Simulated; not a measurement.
# Pd3LuB, HSE06: a self-consistent calculation at fixed positions

Program: an electronic-structure code (development build), plane waves with its own PAW datasets. The cell is strained, with displaced atoms. It was generated, and needn't be a real material.

## Input

Lengths are in Å, energies in eV and positions fractional. Keys for the starting density, mixing and convergence are left out.

```yaml
crystal:
  lattice:
    - [4.110435, -0.066173, -0.019599]
    - [-0.066173, 4.175226, 0.001709]
    - [-0.019599, 0.001709, 4.272414]
  atoms:
    - { symbol: Pd, position: [0.998326, 0.515098, 0.465097], spin: 1.0 }
    - { symbol: Pd, position: [0.514767, 0.983946, 0.487257], spin: 1.0 }
    - { symbol: Pd, position: [0.484317, 0.505201, 0.982415], spin: 1.0 }
    - { symbol: Lu, position: [0.000211, 0.005391, 0.991776], spin: 0.0 }
    - { symbol: B, position: [0.480554, 0.510354, 0.486165], spin: 0.0 }
kpoints:
  mp_grid: { grid: [3, 3, 3], shift: [0, 0, 0] }
magnetization:
  spin_polarized: true
scf:
  occupations: { method: fermi_dirac, width: 0.0776 }
hamiltonian:
  pseudopotentials: { kind: paw }
  xc: hse06
basis:
  ecutwfc: 420
```

## Result

The hybrid ran on the mesh above. Its free energy and density were then corrected to a 5×4×4 mesh, by adding the change that a PBE run showed between the two meshes.

- Free energy: -35817.4398 eV per cell, -7163.4880 eV per atom (its zero depends on the PAW datasets)
- Valence electrons: 82
- k-points at the start of the run: 14
- Spin: collinear, with every site's spin moment under 0.01 μB

Electrons near each atom are the smooth valence density's integral over a sphere (radii in Å: Pd 1.40, Lu 1.40, B 1.15). The spheres may overlap, only waves up to 11 Å⁻¹ are summed, and the values aren't ionic charges.

| Atom | Electrons |
|---|---|
| Pd 1 | 17.72 |
| Pd 2 | 17.69 |
| Pd 3 | 17.63 |
| Lu 4 | 22.83 |
| B 5 | 3.35 |

Long-wave Fourier components of the smooth valence density, as its integral over the cell times exp(-iG·r), in electrons:

| h k l | d, Å | Re | Im |
|---|---|---|---|
| 0 0 1 | 4.272 | 4.08 | -1.83 |
| 0 1 0 | 4.174 | 3.78 | 2.72 |
| 1 0 0 | 4.109 | 3.95 | -0.21 |
| 0 1 1 | 2.986 | 6.85 | -1.24 |
| 0 1 -1 | 2.985 | 6.19 | -3.84 |
| 1 -1 0 | 2.976 | 6.89 | 3.37 |
| 1 0 -1 | 2.975 | 6.79 | -0.28 |
| 1 0 1 | 2.948 | 7.20 | -4.06 |
| 1 1 0 | 2.882 | 6.66 | 1.10 |
| 1 -1 -1 | 2.450 | 42.5 | -3.91 |
| 1 -1 1 | 2.434 | 41.8 | 5.23 |
| 1 1 -1 | 2.396 | 41.5 | -5.14 |
| 1 1 1 | 2.383 | 41.6 | 3.85 |
| 0 0 2 | 2.136 | 37.2 | 8.00 |

This state isn't known to be the ground state.
